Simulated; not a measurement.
# FeTi, PBE0: a self-consistent calculation at fixed positions

Program: an electronic-structure code (development build), plane waves with its own PAW datasets. The cell is a known structure type with other elements put in, at an estimated volume. It was generated, and needn't be a real material.

## Input

Lengths are in Å, energies in eV and positions fractional. Keys for the starting density, mixing and convergence are left out.

```yaml
crystal:
  lattice:
    - [3.014389, 0.0, 0.0]
    - [0.0, 3.014389, 0.0]
    - [0.0, 0.0, 3.014389]
  atoms:
    - { symbol: Fe, position: [0.0, 0.0, 0.0], spin: -4.0 }
    - { symbol: Ti, position: [0.5, 0.5, 0.5], spin: 1.0 }
kpoints:
  mp_grid: { grid: [6, 6, 6], shift: [0, 0, 0] }
magnetization:
  spin_polarized: true
scf:
  occupations: { method: fermi_dirac, width: 0.1357 }
hamiltonian:
  pseudopotentials: { kind: paw }
  xc: pbe0
basis:
  ecutwfc: 420
```

## Result

- Free energy: -6978.7284 eV per cell, -3489.3642 eV per atom (its zero depends on the PAW datasets)
- Energy extrapolated to zero smearing: -6978.7213 eV per cell
- Valence electrons: 28
- k-points at the start of the run: 20
- Spin: collinear
- Total spin moment of the cell: about -0.8 μB

Electrons near each atom are the smooth valence density's integral over a sphere (radii in Å: Fe 1.40, Ti 1.40). The spheres may overlap, only waves up to 11 Å⁻¹ are summed, and the values aren't ionic charges. The spin moments are the program's own, from other spheres that don't overlap.

| Atom | Electrons | Spin moment, μB |
|---|---|---|
| Fe 1 | 15.83 | -2.70 |
| Ti 2 | 11.15 | 1.19 |

Long-wave Fourier components of the smooth valence density, as its integral over the cell times exp(-iG·r), in electrons:

| h k l | d, Å | Re | Im |
|---|---|---|---|
| 0 0 1 | 3.014 | 4.17 | 0.00 |
| 0 1 0 | 3.014 | 4.18 | 0.00 |
| 1 0 0 | 3.014 | 4.17 | 0.00 |
| 0 1 1 | 2.131 | 14.0 | 0.00 |
| 0 1 -1 | 2.131 | 14.0 | 0.00 |
| 1 0 1 | 2.131 | 14.0 | 0.00 |
| 1 0 -1 | 2.131 | 14.0 | 0.00 |
| 1 1 0 | 2.131 | 14.0 | 0.00 |
| 1 -1 0 | 2.131 | 14.0 | 0.00 |
| 1 1 1 | 1.740 | 3.24 | 0.00 |
| 1 1 -1 | 1.740 | 3.24 | 0.00 |
| 1 -1 1 | 1.740 | 3.24 | 0.00 |
| 1 -1 -1 | 1.740 | 3.24 | 0.00 |
| 0 0 2 | 1.507 | 8.93 | 0.00 |

This state isn't known to be the ground state.
